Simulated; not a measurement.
# Mg2B4, PBE: a self-consistent calculation at fixed positions

Program: an electronic-structure code (development build), plane waves with its own PAW datasets. The cell is strained, with displaced atoms. It was generated, and needn't be a real material.

## Input

Lengths are in Å, energies in eV and positions fractional. Keys for the starting density, mixing and convergence are left out.

```yaml
crystal:
  lattice:
    - [1.571221, 2.694517, -3.589637]
    - [-1.566947, 2.67757, -0.010998]
    - [1.489289, 2.618254, 3.495787]
  atoms:
    - { symbol: Mg, position: [0.998969, 0.024322, 0.019633] }
    - { symbol: Mg, position: [0.501938, 0.015399, 0.474558] }
    - { symbol: B, position: [0.402648, 0.34012, 0.929396] }
    - { symbol: B, position: [0.941912, 0.303277, 0.416318] }
    - { symbol: B, position: [0.07655, 0.674277, 0.59266] }
    - { symbol: B, position: [0.597697, 0.634494, 0.075632] }
kpoints:
  mp_grid: { grid: [4, 7, 4], shift: [0.0, 0.5, 0.0] }
magnetization:
  spin_polarized: false
scf:
  occupations: { method: fermi_dirac }
  lower_state_search: "off"
hamiltonian:
  pseudopotentials: { kind: paw }
  xc: pbe
basis:
  ecutwfc: 420
```

## Result

- Free energy: -4471.6170 eV per cell, -745.2695 eV per atom (its zero depends on the PAW datasets)
- Energy extrapolated to zero smearing: -4471.5897 eV per cell
- Valence electrons: 32
- k-points at the start of the run: 58
- Spin: not polarised

Electrons near each atom are the smooth valence density's integral over a sphere (radii in Å: Mg 1.40, B 1.15). The spheres may overlap, only waves up to 11 Å⁻¹ are summed, and the values aren't ionic charges.

| Atom | Electrons |
|---|---|
| Mg 1 | 9.37 |
| Mg 2 | 9.31 |
| B 3 | 3.16 |
| B 4 | 3.20 |
| B 5 | 3.21 |
| B 6 | 3.14 |

Long-wave Fourier components of the smooth valence density, as its integral over the cell times exp(-iG·r), in electrons:

| h k l | d, Å | Re | Im |
|---|---|---|---|
| 1 0 0 | 4.320 | 0.41 | -0.07 |
| 0 0 1 | 4.193 | 0.25 | -2.27 |
| 1 0 -1 | 3.541 | 7.93 | -0.27 |
| 1 1 0 | 2.849 | 0.12 | -0.26 |
| 0 1 1 | 2.834 | -1.20 | -2.40 |
| 0 1 0 | 2.694 | 11.0 | -1.90 |
| 1 1 1 | 2.666 | 11.0 | -1.50 |
| 1 0 1 | 2.662 | 10.9 | 0.34 |
| 2 0 -1 | 2.183 | -0.31 | 2.11 |
| 2 0 0 | 2.160 | 13.4 | -0.17 |
| 1 -1 -1 | 2.154 | 13.1 | 1.12 |
| 2 1 0 | 2.153 | 13.2 | -1.53 |
| 1 1 -1 | 2.135 | 13.0 | -1.64 |
| 1 0 -2 | 2.134 | -0.09 | 3.39 |

This state isn't known to be the ground state.
